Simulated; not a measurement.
# GaMn3N, a composed functional: a self-consistent calculation at fixed positions

Program: an electronic-structure code (development build), plane waves with its own PAW datasets. The cell is strained, with displaced atoms. It was generated, and needn't be a real material.

## Input

Lengths are in Å, energies in eV and positions fractional. Keys for the starting density, mixing and convergence are left out.

```yaml
crystal:
  lattice:
    - [3.849641, -0.08231, -0.045275]
    - [-0.08231, 3.920032, 0.008209]
    - [-0.045275, 0.008209, 3.97009]
  atoms:
    - { symbol: Ga, position: [0.94917, 0.008248, 0.002265] }
    - { symbol: Mn, position: [0.985974, 0.452039, 0.52048], spin: 4.5 }
    - { symbol: Mn, position: [0.514776, 0.062341, 0.453585], spin: -4.5 }
    - { symbol: Mn, position: [0.501555, 0.548212, 0.075899], spin: 4.5 }
    - { symbol: "N", position: [0.535994, 0.479563, 0.529405] }
kpoints:
  mp_grid: { grid: [5, 5, 5], shift: [0, 0, 0] }
magnetization:
  spin_polarized: true
scf:
  occupations: { method: fermi_dirac, width: 0.1055 }
hamiltonian:
  pseudopotentials: { kind: paw }
  xc:
    exchange: pbe
    correlation: pbe
    exx: { coeff: 0.42, omega: 0.331 }
basis:
  ecutwfc: 420
```

## Result

- Free energy: -15859.4446 eV per cell, -3171.8889 eV per atom (its zero depends on the PAW datasets)
- Energy extrapolated to zero smearing: -15859.4227 eV per cell
- Valence electrons: 63
- k-points at the start of the run: 63
- Spin: collinear
- Total spin moment of the cell: about 4.0 μB

Electrons near each atom are the smooth valence density's integral over a sphere (radii in Å: Ga 1.40, Mn 1.40, N 1.02). The spheres may overlap, only waves up to 11 Å⁻¹ are summed, and the values aren't ionic charges. The spin moments are the program's own, from other spheres that don't overlap.

| Atom | Electrons | Spin moment, μB |
|---|---|---|
| Ga 1 | 12.36 | -0.06 |
| Mn 2 | 15.21 | 3.23 |
| Mn 3 | 15.50 | -2.98 |
| Mn 4 | 14.95 | 3.38 |
| N 5 | 5.55 | -0.04 |

Long-wave Fourier components of the smooth valence density, as the integral over the cell of the density times exp(-iG·r), in electrons:

| h k l | d, Å | Re | Im |
|---|---|---|---|
| 0 0 1 | 3.969 | -6.22 | -6.84 |
| 0 1 0 | 3.917 | -5.23 | -5.62 |
| 1 0 0 | 3.846 | -5.88 | 6.42 |
| 1 -1 0 | 2.804 | 1.55 | 4.06 |
| 1 0 -1 | 2.795 | 2.14 | -7.67 |
| 0 1 1 | 2.793 | 4.85 | 8.95 |
| 0 1 -1 | 2.783 | 3.41 | 9.40 |
| 1 0 1 | 2.731 | 2.33 | 8.23 |
| 1 1 0 | 2.688 | 3.08 | -0.18 |
| 1 -1 -1 | 2.312 | 27.8 | 8.74 |
| 1 -1 1 | 2.270 | 28.2 | 4.36 |
| 1 1 -1 | 2.240 | 26.1 | 1.53 |
| 1 1 1 | 2.212 | 26.7 | -2.76 |
| 0 0 2 | 1.985 | 26.7 | -4.90 |

This state isn't known to be the ground state.
